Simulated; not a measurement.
# P8Na8, PBE: a self-consistent calculation at fixed positions

Program: an electronic-structure code (development build), plane waves with its own PAW datasets. The cell is a known structure type with other elements put in, at an estimated volume. It was generated, and needn't be a real material.

## Input

Lengths are in Å, energies in eV and positions fractional. Keys for the starting density, mixing and convergence are left out.

```yaml
crystal:
  lattice:
    - [5.860244, 0.0, 0.0]
    - [0.0, 5.423881, 0.0]
    - [0.0, 0.0, 10.17699]
  atoms:
    - { symbol: P, position: [0.34, 0.158, 0.282] }
    - { symbol: P, position: [0.16, 0.842, 0.782] }
    - { symbol: P, position: [0.84, 0.342, 0.718] }
    - { symbol: P, position: [0.66, 0.658, 0.218] }
    - { symbol: Na, position: [0.403, 0.92, 0.036] }
    - { symbol: Na, position: [0.097, 0.08, 0.536] }
    - { symbol: Na, position: [0.903, 0.58, 0.964] }
    - { symbol: Na, position: [0.597, 0.42, 0.464] }
    - { symbol: P, position: [0.428, 0.417, 0.15] }
    - { symbol: P, position: [0.072, 0.583, 0.65] }
    - { symbol: P, position: [0.928, 0.083, 0.85] }
    - { symbol: P, position: [0.572, 0.917, 0.35] }
    - { symbol: Na, position: [0.141, 0.652, 0.334] }
    - { symbol: Na, position: [0.359, 0.348, 0.834] }
    - { symbol: Na, position: [0.641, 0.848, 0.666] }
    - { symbol: Na, position: [0.859, 0.152, 0.166] }
kpoints:
  mp_grid: { grid: [3, 4, 2], shift: [0.0, 0.5, 0.0] }
magnetization:
  spin_polarized: false
scf:
  occupations: { method: fermi_dirac }
  lower_state_search: "off"
hamiltonian:
  pseudopotentials: { kind: paw }
  xc: pbe
basis:
  ecutwfc: 420
```

## Result

- Free energy: -17939.6442 eV per cell, -1121.2278 eV per atom (its zero depends on the PAW datasets)
- Energy extrapolated to zero smearing: -17939.6433 eV per cell
- Valence electrons: 112
- k-points at the start of the run: 8
- Spin: not polarised

Electrons near each atom are the smooth valence density's integral over a sphere (radii in Å: P 1.39, Na 1.40). The spheres may overlap, only waves up to 11 Å⁻¹ are summed, and the values aren't ionic charges.

| Atom | Electrons |
|---|---|
| P 1 | 5.22 |
| P 2 | 5.22 |
| P 3 | 5.22 |
| P 4 | 5.22 |
| Na 5 | 8.32 |
| Na 6 | 8.32 |
| Na 7 | 8.32 |
| Na 8 | 8.32 |
| P 9 | 5.18 |
| P 10 | 5.18 |
| P 11 | 5.18 |
| P 12 | 5.18 |
| Na 13 | 8.29 |
| Na 14 | 8.29 |
| Na 15 | 8.29 |
| Na 16 | 8.29 |

Long-wave Fourier components of the smooth valence density, as its integral over the cell times exp(-iG·r), in electrons:

| h k l | d, Å | Re | Im |
|---|---|---|---|
| 0 0 2 | 5.088 | -4.88 | 0.00 |
| 1 0 1 | 5.079 | 0.00 | 6.48 |
| 1 0 -1 | 5.079 | 0.00 | -6.48 |
| 0 1 1 | 4.787 | 0.00 | 0.10 |
| 0 1 -1 | 4.787 | 0.00 | 0.10 |
| 1 1 0 | 3.981 | 0.00 | -2.45 |
| 1 -1 0 | 3.981 | 0.00 | -2.45 |
| 1 0 2 | 3.842 | 11.4 | 0.00 |
| 1 0 -2 | 3.842 | -11.4 | 0.00 |
| 0 1 2 | 3.711 | 0.00 | -14.4 |
| 0 1 -2 | 3.711 | 0.00 | 14.4 |
| 1 1 1 | 3.707 | -9.36 | -8.23 |
| 1 1 -1 | 3.707 | -9.36 | 8.23 |
| 1 -1 1 | 3.707 | -9.36 | 8.23 |

This state isn't known to be the ground state.
